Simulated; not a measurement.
# ZrZn3, a composed functional: a self-consistent calculation at fixed positions

Program: an electronic-structure code (development build), plane waves with its own PAW datasets. The cell is a known structure type with other elements put in, at an estimated volume, with no exact symmetry. It was generated, and needn't be a real material.

## Input

Lengths are in Å, energies in eV and positions fractional. Keys for the starting density, mixing and convergence are left out.

```yaml
crystal:
  lattice:
    - [-0.05666118, 3.20845759, 3.18357874]
    - [3.18512178, 0.00966164, 3.11725592]
    - [3.21949832, 3.1765103, -0.02471389]
  atoms:
    - { symbol: Zr, position: [0.938457, 0.9617, 0.012186] }
    - { symbol: Zn, position: [0.484658, 0.531304, 0.441662] }
    - { symbol: Zn, position: [0.267138, 0.199205, 0.232902] }
    - { symbol: Zn, position: [0.752423, 0.724423, 0.729207] }
kpoints:
  mp_grid: { grid: [5, 5, 5], shift: [0.0, 0.0, 0.5] }
magnetization:
  spin_polarized: false
scf:
  occupations: { method: fermi_dirac }
  lower_state_search: "off"
hamiltonian:
  pseudopotentials: { kind: paw }
  xc: { exchange: { pbe: 0.56, b88: 0.44 }, correlation: pbesol }
basis:
  ecutwfc: 420
```

## Result

- Free energy: -14183.4395 eV per cell, -3545.8599 eV per atom (its zero depends on the PAW datasets)
- Energy extrapolated to zero smearing: -14183.4154 eV per cell
- Valence electrons: 48
- k-points at the start of the run: 63
- Spin: not polarised

Electrons near each atom are the smooth valence density's integral over a sphere (radii in Å: Zr 1.40, Zn 1.40). The spheres may overlap, only waves up to 11 Å⁻¹ are summed, and the values aren't ionic charges.

| Atom | Electrons |
|---|---|
| Zr 1 | 10.16 |
| Zn 2 | 11.34 |
| Zn 3 | 11.54 |
| Zn 4 | 11.52 |

Long-wave Fourier components of the smooth valence density, as its integral over the cell times exp(-iG·r), in electrons:

| h k l | d, Å | Re | Im |
|---|---|---|---|
| 1 0 0 | 3.747 | -3.40 | 2.00 |
| 0 0 1 | 3.697 | -1.65 | -3.99 |
| 1 1 1 | 3.660 | -3.22 | 1.26 |
| 0 1 0 | 3.644 | -0.68 | 3.92 |
| 0 1 1 | 3.230 | -1.42 | -3.66 |
| 1 0 1 | 3.187 | -3.59 | 4.86 |
| 1 1 0 | 3.162 | -3.44 | -0.22 |
| 1 0 -1 | 2.292 | 24.3 | -2.67 |
| 1 -1 0 | 2.276 | 24.0 | -1.53 |
| 1 1 2 | 2.261 | 21.9 | 11.6 |
| 2 1 1 | 2.259 | 22.4 | 8.86 |
| 0 1 -1 | 2.230 | 23.2 | -0.85 |
| 1 2 1 | 2.228 | 21.4 | 10.2 |
| 1 -1 -1 | 1.963 | -1.93 | 0.52 |

This state isn't known to be the ground state.
